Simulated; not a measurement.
# ErNiSb, r2SCAN: a self-consistent calculation at fixed positions

Program: an electronic-structure code (development build), plane waves with its own PAW datasets. The cell matches entry 1524278 of the Crystallography Open Database, at 0.983 times its volume per atom.

## Input

Lengths are in Å, energies in eV and positions fractional. Keys for the starting density, mixing and convergence are left out.

```yaml
crystal:
  lattice:
    - [0.0, 3.11772, 3.11772]
    - [3.11772, 0.0, 3.11772]
    - [3.11772, 3.11772, 0.0]
  atoms:
    - { symbol: Er, position: [0.5, 0.5, 0.5] }
    - { symbol: Ni, position: [0.25, 0.25, 0.25] }
    - { symbol: Sb, position: [0.0, 0.0, 0.0] }
kpoints:
  mp_grid: { grid: [5, 5, 5], shift: [0.0, 0.0, 0.0] }
magnetization:
  spin_polarized: false
scf:
  occupations: { method: gaussian, width: 0.2001 }
  lower_state_search: standard
hamiltonian:
  pseudopotentials: { kind: paw }
  xc: r2scan
basis:
  ecutwfc: 500
```

## Result

- Free energy: -24443.4429 eV per cell, -8147.8143 eV per atom (its zero depends on the PAW datasets)
- Energy extrapolated to zero smearing: -24443.2840 eV per cell
- Valence electrons: 55
- k-points at the start of the run: 63 (the crystal's symmetry wasn't imposed)
- Spin: not polarised

Electrons near each atom are the smooth valence density's integral over a sphere (radii in Å: Er 1.40, Ni 1.38, Sb 1.40). The spheres may overlap, only waves up to 11 Å⁻¹ are summed, and the values aren't ionic charges.

| Atom | Electrons |
|---|---|
| Er 1 | 20.08 |
| Ni 2 | 17.85 |
| Sb 3 | 13.27 |

Long-wave Fourier components of the smooth valence density, as its integral over the cell times exp(-iG·r), in electrons:

| h k l | d, Å | Re | Im |
|---|---|---|---|
| 0 1 0 | 3.600 | -5.92 | -14.8 |
| 1 0 0 | 3.600 | -5.92 | -14.8 |
| 0 0 1 | 3.600 | -5.92 | -14.8 |
| 1 1 1 | 3.600 | -5.92 | 14.8 |
| 0 1 1 | 3.118 | 10.1 | 0.00 |
| 1 0 1 | 3.118 | 10.1 | 0.00 |
| 1 1 0 | 3.118 | 10.1 | 0.00 |
| 0 1 -1 | 2.205 | 29.2 | 0.00 |
| 1 0 -1 | 2.205 | 29.2 | 0.00 |
| 1 1 2 | 2.205 | 29.2 | 0.00 |
| 1 2 1 | 2.205 | 29.2 | 0.00 |
| 1 -1 0 | 2.205 | 29.2 | 0.00 |
| 2 1 1 | 2.205 | 29.2 | 0.00 |
| 0 2 1 | 1.880 | -4.11 | 9.88 |

This state isn't known to be the ground state.
